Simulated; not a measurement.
# TaC2N2, PBE: a self-consistent calculation at fixed positions

Program: an electronic-structure code (development build), plane waves with its own PAW datasets. The system is an isolated atom, molecule or cluster in a periodic box.

## Input

Lengths are in Å, energies in eV and positions fractional. Keys for the starting density, mixing and convergence are left out.

```yaml
crystal:
  lattice:
    - [9.091254, 0.0, 0.0]
    - [0.0, 10.926118, 0.0]
    - [0.0, 0.0, 12.021414]
  atoms:
    - { symbol: Ta, position: [0.403399031, 0.410010745, 0.573317595], spin: 0.2 }
    - { symbol: C, position: [0.485832596, 0.351066877, 0.391936873], spin: 0.2 }
    - { symbol: "N", position: [0.547475216, 0.331010987, 0.314834934], spin: 0.2 }
    - { symbol: C, position: [0.535549624, 0.587931728, 0.643277549], spin: 0.2 }
    - { symbol: "N", position: [0.596600969, 0.668989013, 0.685165066], spin: 0.2 }
kpoints:
  mp_grid: { grid: [1, 1, 1], shift: [0.0, 0.0, 0.0] }
magnetization:
  spin_polarized: true
scf:
  occupations: { method: fermi_dirac }
hamiltonian:
  pseudopotentials: { kind: paw }
  xc: pbe
basis:
  ecutwfc: 420
```

## Result

- Free energy: -11193.0927 eV per cell, -2238.6185 eV per atom (its zero depends on the PAW datasets)
- Energy extrapolated to zero smearing: -11193.0036 eV per cell
- Valence electrons: 31
- k-points at the start of the run: 1
- Spin: collinear
- Total spin moment of the cell: about 3.0 μB

Electrons near each atom are the smooth valence density's integral over a sphere (radii in Å: Ta 1.40, C 1.06, N 1.02). The spheres may overlap, only waves up to 11 Å⁻¹ are summed, and the values aren't ionic charges. The spin moments are the program's own, from other spheres that don't overlap.

| Atom | Electrons | Spin moment, μB |
|---|---|---|
| Ta 1 | 10.72 | 1.42 |
| C 2 | 4.79 | -0.01 |
| N 3 | 5.36 | 0.01 |
| C 4 | 4.55 | -0.01 |
| N 5 | 5.21 | 0.01 |

Long-wave Fourier components of the smooth valence density, as its integral over the cell times exp(-iG·r), in electrons:

| h k l | d, Å | Re | Im |
|---|---|---|---|
| 0 0 1 | 12.021 | -20.1 | 5.82 |
| 0 1 0 | 10.926 | -20.4 | -7.31 |
| 1 0 0 | 9.091 | -25.7 | -1.59 |
| 0 1 1 | 8.085 | 5.39 | 1.20 |
| 0 1 -1 | 8.085 | 22.7 | 11.7 |
| 1 0 1 | 7.251 | 17.1 | -0.23 |
| 1 0 -1 | 7.251 | 15.8 | 7.52 |
| 1 1 0 | 6.988 | 11.7 | 9.05 |
| 1 -1 0 | 6.988 | 21.9 | -3.72 |
| 1 1 1 | 6.042 | -0.98 | -9.76 |
| 1 1 -1 | 6.042 | -14.6 | -7.85 |
| 1 -1 1 | 6.042 | -23.9 | 10.6 |
| 1 -1 -1 | 6.042 | -6.38 | -6.75 |
| 0 0 2 | 6.011 | -0.18 | -8.23 |

This state isn't known to be the ground state.
